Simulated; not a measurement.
# InPtF6Se, PBE: a self-consistent calculation at fixed positions

Program: an electronic-structure code (development build), plane waves with its own PAW datasets. The cell is a crystal's, with a point defect. It was generated, and needn't be a real material.

## Input

Lengths are in Å, energies in eV and positions fractional. Keys for the starting density, mixing and convergence are left out.

```yaml
crystal:
  lattice:
    - [3.830024, 2.149498, 2.602766]
    - [-3.666147, 2.099436, 2.404851]
    - [0.038582, -4.34448, 2.584689]
  atoms:
    - { symbol: In, position: [0.017722, 0.993631, 0.996615] }
    - { symbol: Pt, position: [0.551311, 0.501699, 0.510363] }
    - { symbol: F, position: [0.717169, 0.815718, 0.107156] }
    - { symbol: F, position: [0.104557, 0.716654, 0.783433] }
    - { symbol: F, position: [0.794954, 0.09676, 0.711635] }
    - { symbol: F, position: [0.276378, 0.215108, 0.925777] }
    - { symbol: F, position: [0.907218, 0.312061, 0.213242] }
    - { symbol: F, position: [0.238579, 0.887567, 0.288993] }
    - { symbol: Se, position: [0.916199, 0.780741, 0.445897] }
kpoints:
  mp_grid: { grid: [4, 4, 4], shift: [0.5, 0.5, 0.0] }
magnetization:
  spin_polarized: false
scf:
  occupations: { method: fermi_dirac, width: 0.0294 }
  lower_state_search: "off"
hamiltonian:
  pseudopotentials: { kind: paw }
  xc: pbe
basis:
  ecutwfc: 420
```

## Result

- Free energy: -28427.4093 eV per cell, -3158.6010 eV per atom (its zero depends on the PAW datasets)
- Energy extrapolated to zero smearing: -28427.3943 eV per cell
- Valence electrons: 89
- k-points at the start of the run: 32
- Spin: not polarised

Electrons near each atom are the smooth valence density's integral over a sphere (radii in Å: In 1.40, Pt 1.40, F 0.96, Se 1.40). The spheres may overlap, only waves up to 11 Å⁻¹ are summed, and the values aren't ionic charges.

| Atom | Electrons |
|---|---|
| In 1 | 14.12 |
| Pt 2 | 16.78 |
| F 3 | 6.82 |
| F 4 | 6.88 |
| F 5 | 6.75 |
| F 6 | 6.91 |
| F 7 | 6.72 |
| F 8 | 6.78 |
| Se 9 | 15.59 |

Long-wave Fourier components of the smooth valence density, as its integral over the cell times exp(-iG·r), in electrons:

| h k l | d, Å | Re | Im |
|---|---|---|---|
| 1 0 0 | 5.028 | 17.9 | 9.72 |
| 0 0 1 | 4.984 | -6.50 | -4.34 |
| 0 1 0 | 4.772 | 8.23 | 13.8 |
| 1 0 -1 | 3.760 | 7.41 | -8.84 |
| 1 -1 0 | 3.744 | 24.3 | -12.7 |
| 0 1 -1 | 3.713 | 13.4 | -11.3 |
| 1 0 1 | 3.354 | 13.2 | -13.6 |
| 1 1 0 | 3.235 | 15.9 | 5.71 |
| 0 1 1 | 3.231 | 22.9 | -12.2 |
| 1 -1 1 | 3.028 | -4.57 | 10.0 |
| 1 -1 -1 | 2.959 | 0.17 | 10.3 |
| 1 1 -1 | 2.947 | 2.97 | -9.93 |
| 1 1 1 | 2.527 | -19.8 | -1.29 |
| 2 0 0 | 2.514 | 3.25 | 2.57 |

This state isn't known to be the ground state.
